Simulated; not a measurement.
# Br2N2Zr2, r2SCAN with spin-orbit coupling: a self-consistent calculation at fixed positions

Program: an electronic-structure code (development build), plane waves with its own PAW datasets. The cell is a known structure type with other elements put in, then strained and with its atoms displaced. It was generated, and needn't be a real material.

## Input

Lengths are in Å, energies in eV and positions fractional. Keys for the starting density, mixing and convergence are left out.

```yaml
crystal:
  lattice:
    - [1.851555, 3.192083, 0.008322]
    - [-1.830848, 3.180128, -0.005573]
    - [0.028662, -2.120009, 9.481989]
  atoms:
    - { symbol: Br, position: [0.396847, 0.399022, 0.168771] }
    - { symbol: Br, position: [0.631274, 0.625752, 0.838166] }
    - { symbol: "N", position: [0.191416, 0.190034, 0.597549] }
    - { symbol: "N", position: [0.788149, 0.801931, 0.383298] }
    - { symbol: Zr, position: [0.106491, 0.128249, 0.361251] }
    - { symbol: Zr, position: [0.855739, 0.855667, 0.640359] }
kpoints:
  mp_grid: { grid: [6, 6, 2], shift: [0.5, 0.0, 0.0] }
magnetization:
  noncollinear: true
  spin_orbit: true
scf:
  occupations: { method: cold, width: 0.079 }
hamiltonian:
  pseudopotentials: { kind: paw_fr }
  xc: r2scan
total_charge: -1
basis:
  ecutwfc: 500
```

## Result

- Free energy: -14728.0088 eV per cell, -2454.6681 eV per atom (its zero depends on the PAW datasets)
- Energy extrapolated to zero smearing: -14728.0072 eV per cell
- Valence electrons: 49
- k-points at the start of the run: 36
- Spin: spinor wavefunctions, with every site's spin moment under 0.01 μB

Electrons near each atom are the smooth valence density's integral over a sphere (radii in Å: Br 1.40, N 1.02, Zr 1.40). The spheres may overlap, only waves up to 11 Å⁻¹ are summed, and the values aren't ionic charges.

| Atom | Electrons |
|---|---|
| Br 1 | 6.32 |
| Br 2 | 6.30 |
| N 3 | 5.07 |
| N 4 | 5.06 |
| Zr 5 | 10.42 |
| Zr 6 | 10.34 |

Long-wave Fourier components of the smooth valence density, as its integral over the cell times exp(-iG·r), in electrons:

| h k l | d, Å | Re | Im |
|---|---|---|---|
| 0 0 1 | 9.483 | -15.2 | -0.55 |
| 0 0 2 | 4.741 | -5.89 | 0.46 |
| 1 0 0 | 3.180 | 6.29 | 1.61 |
| 1 1 -1 | 3.166 | 6.81 | 2.57 |
| 0 0 3 | 3.161 | 7.78 | 0.81 |
| 0 1 0 | 3.158 | 5.91 | 0.84 |
| 1 0 -1 | 3.115 | -3.72 | 0.01 |
| 1 1 0 | 3.110 | -6.01 | -0.79 |
| 0 1 -1 | 3.107 | -3.20 | 0.25 |
| 1 0 1 | 2.924 | -14.1 | -0.42 |
| 1 1 -2 | 2.907 | -13.0 | -1.44 |
| 0 1 1 | 2.896 | -14.2 | 0.17 |
| 0 1 -2 | 2.783 | 2.01 | -1.37 |
| 1 1 1 | 2.781 | 3.45 | -1.19 |

A later search on this cell and these settings reached a lower state, so the state above isn't the ground state.
